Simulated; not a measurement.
# TiRb2Br6, r2SCAN: a self-consistent calculation at fixed positions

Program: an electronic-structure code (development build), plane waves with its own PAW datasets. The cell is a known structure type with other elements put in, at an estimated volume. It was generated, and needn't be a real material.

## Input

Lengths are in Å, energies in eV and positions fractional. Keys for the starting density, mixing and convergence are left out.

```yaml
crystal:
  lattice:
    - [0.0, 5.0317913, 5.0317913]
    - [5.0317913, 0.0, 5.0317913]
    - [5.0317913, 5.0317913, 0.0]
  atoms:
    - { symbol: Ti, position: [0.0, 0.0, 0.0] }
    - { symbol: Rb, position: [0.25, 0.25, 0.25] }
    - { symbol: Rb, position: [0.75, 0.75, 0.75] }
    - { symbol: Br, position: [0.75, 0.25, 0.25] }
    - { symbol: Br, position: [0.25, 0.75, 0.25] }
    - { symbol: Br, position: [0.25, 0.75, 0.75] }
    - { symbol: Br, position: [0.75, 0.25, 0.75] }
    - { symbol: Br, position: [0.25, 0.25, 0.75] }
    - { symbol: Br, position: [0.75, 0.75, 0.25] }
kpoints:
  mp_grid: { grid: [3, 3, 3], shift: [0.0, 0.0, 0.0] }
magnetization:
  spin_polarized: false
scf:
  occupations: { method: gaussian, width: 0.0206 }
  lower_state_search: "off"
hamiltonian:
  pseudopotentials: { kind: paw }
  xc: r2scan
basis:
  ecutwfc: 500
```

## Result

- Free energy: -25832.5389 eV per cell, -2870.2821 eV per atom (its zero depends on the PAW datasets)
- Energy extrapolated to zero smearing: -25832.5389 eV per cell
- Valence electrons: 72
- k-points at the start of the run: 4
- Spin: not polarised

Electrons near each atom are the smooth valence density's integral over a sphere (radii in Å: Ti 1.40, Rb 1.40, Br 1.40). The spheres may overlap, only waves up to 11 Å⁻¹ are summed, and the values aren't ionic charges.

| Atom | Electrons |
|---|---|
| Ti 1 | 10.80 |
| Rb 2 | 7.46 |
| Rb 3 | 7.46 |
| Br 4 | 6.14 |
| Br 5 | 6.14 |
| Br 6 | 6.14 |
| Br 7 | 6.14 |
| Br 8 | 6.14 |
| Br 9 | 6.14 |

Long-wave Fourier components of the smooth valence density, as its integral over the cell times exp(-iG·r), in electrons:

| h k l | d, Å | Re | Im |
|---|---|---|---|
| 0 0 1 | 5.810 | 10.1 | 0.00 |
| 0 1 0 | 5.810 | 10.1 | 0.00 |
| 1 0 0 | 5.810 | 10.1 | 0.00 |
| 1 1 1 | 5.810 | 10.1 | 0.00 |
| 0 1 1 | 5.032 | 6.83 | 0.00 |
| 1 0 1 | 5.032 | 6.83 | 0.00 |
| 1 1 0 | 5.032 | 6.83 | 0.00 |
| 0 1 -1 | 3.558 | 10.5 | 0.00 |
| 1 0 -1 | 3.558 | 10.5 | 0.00 |
| 1 1 2 | 3.558 | 10.5 | 0.00 |
| 1 2 1 | 3.558 | 10.5 | 0.00 |
| 1 -1 0 | 3.558 | 10.5 | 0.00 |
| 2 1 1 | 3.558 | 10.5 | 0.00 |
| 0 1 2 | 3.034 | 7.16 | 0.00 |

This state isn't known to be the ground state.
